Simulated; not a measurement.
# F18Hg3Sn3, r2SCAN: a self-consistent calculation at fixed positions

Program: an electronic-structure code (development build), plane waves with its own PAW datasets. The cell is a slab in vacuum. It was generated, and needn't be a real material.

## Input

Lengths are in Å, energies in eV and positions fractional. Keys for the starting density, mixing and convergence are left out.

```yaml
crystal:
  lattice:
    - [5.576837, 0.0, 0.0]
    - [-0.382606, 5.35781, 0.0]
    - [0.0, 0.0, 28.14653309]
  atoms:
    - { symbol: F, position: [0.115124, 0.246377, 0.33373902] }
    - { symbol: F, position: [0.706847, 0.698591, 0.48422508] }
    - { symbol: F, position: [0.276912, 0.167058, 0.61566961] }
    - { symbol: F, position: [0.034034, 0.765606, 0.35902503] }
    - { symbol: F, position: [0.585661, 0.17595, 0.50376589] }
    - { symbol: F, position: [0.20657, 0.602472, 0.64364476] }
    - { symbol: F, position: [0.858352, 0.331974, 0.41793309] }
    - { symbol: F, position: [0.421082, 0.798141, 0.55630097] }
    - { symbol: F, position: [0.017826, 0.262916, 0.69800899] }
    - { symbol: F, position: [0.40931, 0.10577, 0.41029063] }
    - { symbol: F, position: [0.965539, 0.580738, 0.54339246] }
    - { symbol: F, position: [0.581395, 0.000544, 0.69065138] }
    - { symbol: F, position: [0.469665, 0.661899, 0.37878336] }
    - { symbol: F, position: [0.066395, 0.037775, 0.52868808] }
    - { symbol: F, position: [0.691013, 0.557591, 0.65810685] }
    - { symbol: F, position: [0.643982, 0.058704, 0.32572268] }
    - { symbol: F, position: [0.21754, 0.515195, 0.46386917] }
    - { symbol: F, position: [0.805073, 0.945832, 0.61222961] }
    - { symbol: Hg, position: [0.442241, 0.418692, 0.30321173] }
    - { symbol: Hg, position: [0.067327, 0.916282, 0.44156103] }
    - { symbol: Hg, position: [0.64275, 0.368157, 0.57982441] }
    - { symbol: Sn, position: [0.980608, 0.949963, 0.30199101] }
    - { symbol: Sn, position: [0.542798, 0.399794, 0.4426966] }
    - { symbol: Sn, position: [0.154901, 0.860457, 0.58545427] }
kpoints:
  mp_grid: { grid: [3, 4, 1], shift: [0.0, 0.5, 0.0] }
magnetization:
  spin_polarized: false
scf:
  occupations: { method: fermi_dirac }
  lower_state_search: "off"
hamiltonian:
  pseudopotentials: { kind: paw }
  xc: r2scan
efield:
  axis: 3
  dipole_correction: true
  amplitude: 0.116
basis:
  ecutwfc: 500
```

## Result

- Free energy: -74158.0371 eV per cell, -3089.9182 eV per atom (its zero depends on the PAW datasets)
- Energy extrapolated to zero smearing: -74157.6898 eV per cell
- Valence electrons: 228
- k-points at the start of the run: 6
- Spin: not polarised

Electrons near each atom are the smooth valence density's integral over a sphere (radii in Å: F 0.96, Hg 1.40, Sn 1.40). The spheres may overlap, only waves up to 11 Å⁻¹ are summed, and the values aren't ionic charges.

| Atom | Electrons |
|---|---|
| F 1 | 6.78 |
| F 2 | 6.64 |
| F 3 | 6.72 |
| F 4 | 6.74 |
| F 5 | 6.67 |
| F 6 | 6.54 |
| F 7 | 6.72 |
| F 8 | 6.85 |
| F 9 | 6.27 |
| F 10 | 6.74 |
| F 11 | 6.69 |
| F 12 | 6.28 |
| F 13 | 6.63 |
| F 14 | 6.74 |
| F 15 | 6.39 |
| F 16 | 6.68 |
| F 17 | 6.68 |
| F 18 | 6.61 |
| Hg 19 | 18.38 |
| Hg 20 | 18.10 |
| Hg 21 | 18.12 |
| Sn 22 | 12.48 |
| Sn 23 | 12.41 |
| Sn 24 | 13.01 |

Long-wave Fourier components of the smooth valence density, as its integral over the cell times exp(-iG·r), in electrons:

| h k l | d, Å | Re | Im |
|---|---|---|---|
| 0 0 1 | 28.146 | -164 | -19.8 |
| 0 0 2 | 14.073 | 37.9 | 9.46 |
| 0 0 3 | 9.382 | 35.8 | 17.0 |
| 0 0 4 | 7.037 | -24.1 | -21.4 |
| 0 0 5 | 5.629 | -7.10 | -5.34 |
| 1 0 0 | 5.563 | -2.95 | -4.09 |
| 1 0 1 | 5.457 | -8.75 | 4.39 |
| 1 0 -1 | 5.457 | 10.7 | 0.22 |
| 0 1 0 | 5.358 | 3.57 | -7.91 |
| 0 1 1 | 5.263 | -6.39 | 0.06 |
| 0 1 -1 | 5.263 | 2.30 | 0.86 |
| 1 0 2 | 5.173 | 12.4 | 2.37 |
| 1 0 -2 | 5.173 | -6.98 | 0.65 |
| 0 1 2 | 5.007 | 4.05 | 12.8 |

This state isn't known to be the ground state.
